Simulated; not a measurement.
# Ge2Cs4F12, r2SCAN: a self-consistent calculation at fixed positions

Program: an electronic-structure code (development build), plane waves with its own PAW datasets. The cell is disordered. It was generated, and needn't be a real material.

## Input

Lengths are in Å, energies in eV and positions fractional. Keys for the starting density, mixing and convergence are left out.

```yaml
crystal:
  lattice:
    - [7.412384, 0.080628, 0.426566]
    - [0.246369, 7.754605, 0.303761]
    - [0.314561, -0.124935, 6.916878]
  atoms:
    - { symbol: Ge, position: [0.800925, 0.296148, 0.223338] }
    - { symbol: Ge, position: [0.300096, 0.157751, 0.935173] }
    - { symbol: Cs, position: [0.315784, 0.39618, 0.340201] }
    - { symbol: Cs, position: [0.370575, 0.901627, 0.332819] }
    - { symbol: Cs, position: [0.975849, 0.705234, 0.71345] }
    - { symbol: Cs, position: [0.723311, 0.233511, 0.711198] }
    - { symbol: F, position: [0.823258, 0.524917, 0.389363] }
    - { symbol: F, position: [0.840095, 0.59963, 0.090608] }
    - { symbol: F, position: [0.081868, 0.064236, 0.783787] }
    - { symbol: F, position: [0.006803, 0.618934, 0.240478] }
    - { symbol: F, position: [0.645138, 0.578434, 0.222551] }
    - { symbol: F, position: [0.513195, 0.54039, 0.886831] }
    - { symbol: F, position: [0.88543, 0.030741, 0.138534] }
    - { symbol: F, position: [0.661076, 0.681642, 0.479096] }
    - { symbol: F, position: [0.345492, 0.687835, 0.990961] }
    - { symbol: F, position: [0.637037, 0.877067, 0.6175] }
    - { symbol: F, position: [0.217054, 0.887349, 0.952514] }
    - { symbol: F, position: [0.589739, 0.155127, 0.118083] }
kpoints:
  mp_grid: { grid: [3, 3, 3], shift: [0.0, 0.5, 0.0] }
magnetization:
  spin_polarized: false
scf:
  occupations: { method: cold, width: 0.0392 }
  lower_state_search: "off"
hamiltonian:
  pseudopotentials: { kind: paw }
  xc: r2scan
basis:
  ecutwfc: 500
```

## Result

- Free energy: -41049.8813 eV per cell, -2280.5490 eV per atom (its zero depends on the PAW datasets)
- Energy extrapolated to zero smearing: -41049.8806 eV per cell
- Valence electrons: 148
- k-points at the start of the run: 14
- Spin: not polarised

Electrons near each atom are the smooth valence density's integral over a sphere (radii in Å: Ge 1.40, Cs 1.40, F 0.96). The spheres may overlap, only waves up to 11 Å⁻¹ are summed, and the values aren't ionic charges.

| Atom | Electrons |
|---|---|
| Ge 1 | 12.39 |
| Ge 2 | 12.34 |
| Cs 3 | 6.68 |
| Cs 4 | 6.68 |
| Cs 5 | 6.69 |
| Cs 6 | 6.68 |
| F 7 | 6.69 |
| F 8 | 6.60 |
| F 9 | 6.66 |
| F 10 | 6.62 |
| F 11 | 6.65 |
| F 12 | 6.55 |
| F 13 | 6.62 |
| F 14 | 6.53 |
| F 15 | 6.51 |
| F 16 | 6.60 |
| F 17 | 6.60 |
| F 18 | 6.69 |

Long-wave Fourier components of the smooth valence density, as the integral over the cell of the density times exp(-iG·r), in electrons:

| h k l | d, Å | Re | Im |
|---|---|---|---|
| 0 1 0 | 7.755 | -5.88 | 3.42 |
| 1 0 0 | 7.379 | -4.49 | 17.4 |
| 0 0 1 | 6.888 | 22.8 | -19.8 |
| 1 1 0 | 5.464 | 3.18 | -20.0 |
| 1 0 1 | 5.312 | 19.4 | -21.7 |
| 1 -1 0 | 5.236 | -1.04 | -22.9 |
| 0 1 1 | 5.197 | 5.73 | 10.3 |
| 0 1 -1 | 5.104 | 13.8 | -31.7 |
| 1 0 -1 | 4.798 | -20.9 | -16.7 |
| 1 1 1 | 4.476 | 13.4 | 1.35 |
| 1 -1 1 | 4.294 | -3.92 | 6.22 |
| 1 1 -1 | 4.108 | 20.9 | -1.21 |
| 1 -1 -1 | 4.053 | 4.53 | -30.3 |
| 0 2 0 | 3.878 | -1.38 | -29.5 |

This state isn't known to be the ground state.
